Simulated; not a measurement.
# Ce2, PBE: a self-consistent calculation at fixed positions

Program: an electronic-structure code (development build), plane waves with its own PAW datasets. The cell is strained, with displaced atoms. It was generated, and needn't be a real material.

## Input

Lengths are in Å, energies in eV and positions fractional. Keys for the starting density, mixing and convergence are left out.

```yaml
crystal:
  lattice:
    - [1.50394282, 2.96549776, -0.00517287]
    - [1.54193348, -2.98506545, 0.00247462]
    - [0.00457499, 0.00667866, -5.19110631]
  atoms:
    - { symbol: Ce, position: [0.11252192, 0.9167497, 0.75117721] }
    - { symbol: Ce, position: [0.91925739, 0.13407073, 0.26706574] }
kpoints:
  mp_grid: { grid: [7, 7, 4], shift: [0.0, 0.5, 0.5] }
magnetization:
  spin_polarized: false
scf:
  occupations: { method: fermi_dirac }
  lower_state_search: "off"
hamiltonian:
  pseudopotentials: { kind: paw }
  xc: pbe
basis:
  ecutwfc: 420
```

## Result

- Free energy: -13151.1080 eV per cell, -6575.5540 eV per atom (its zero depends on the PAW datasets)
- Energy extrapolated to zero smearing: -13151.0172 eV per cell
- Valence electrons: 24
- k-points at the start of the run: 98
- Spin: not polarised

Electrons near each atom are the smooth valence density's integral over a sphere (radii in Å: Ce 1.40). The spheres may overlap, only waves up to 11 Å⁻¹ are summed, and the values aren't ionic charges.

| Atom | Electrons |
|---|---|
| Ce 1 | 9.81 |
| Ce 2 | 9.81 |

Long-wave Fourier components of the smooth valence density, as its integral over the cell times exp(-iG·r), in electrons:

| h k l | d, Å | Re | Im |
|---|---|---|---|
| 0 0 1 | 5.191 | -0.88 | 0.05 |
| 1 -1 0 | 2.975 | 2.56 | 0.15 |
| 0 1 0 | 2.725 | 5.86 | -0.94 |
| 1 0 0 | 2.697 | 6.11 | -0.61 |
| 0 0 2 | 2.595 | -6.64 | 0.76 |
| 1 -1 1 | 2.584 | 6.28 | 0.02 |
| 1 -1 -1 | 2.578 | -6.42 | -0.76 |
| 0 1 1 | 2.413 | -3.68 | 0.81 |
| 0 1 -1 | 2.413 | 3.27 | -0.34 |
| 1 0 1 | 2.396 | 2.84 | -0.45 |
| 1 0 -1 | 2.391 | -3.35 | 0.14 |
| 1 -1 2 | 1.958 | -0.91 | 0.05 |
| 1 -1 -2 | 1.953 | -0.42 | -0.07 |
| 0 1 2 | 1.880 | -1.40 | 0.40 |

This state isn't known to be the ground state.
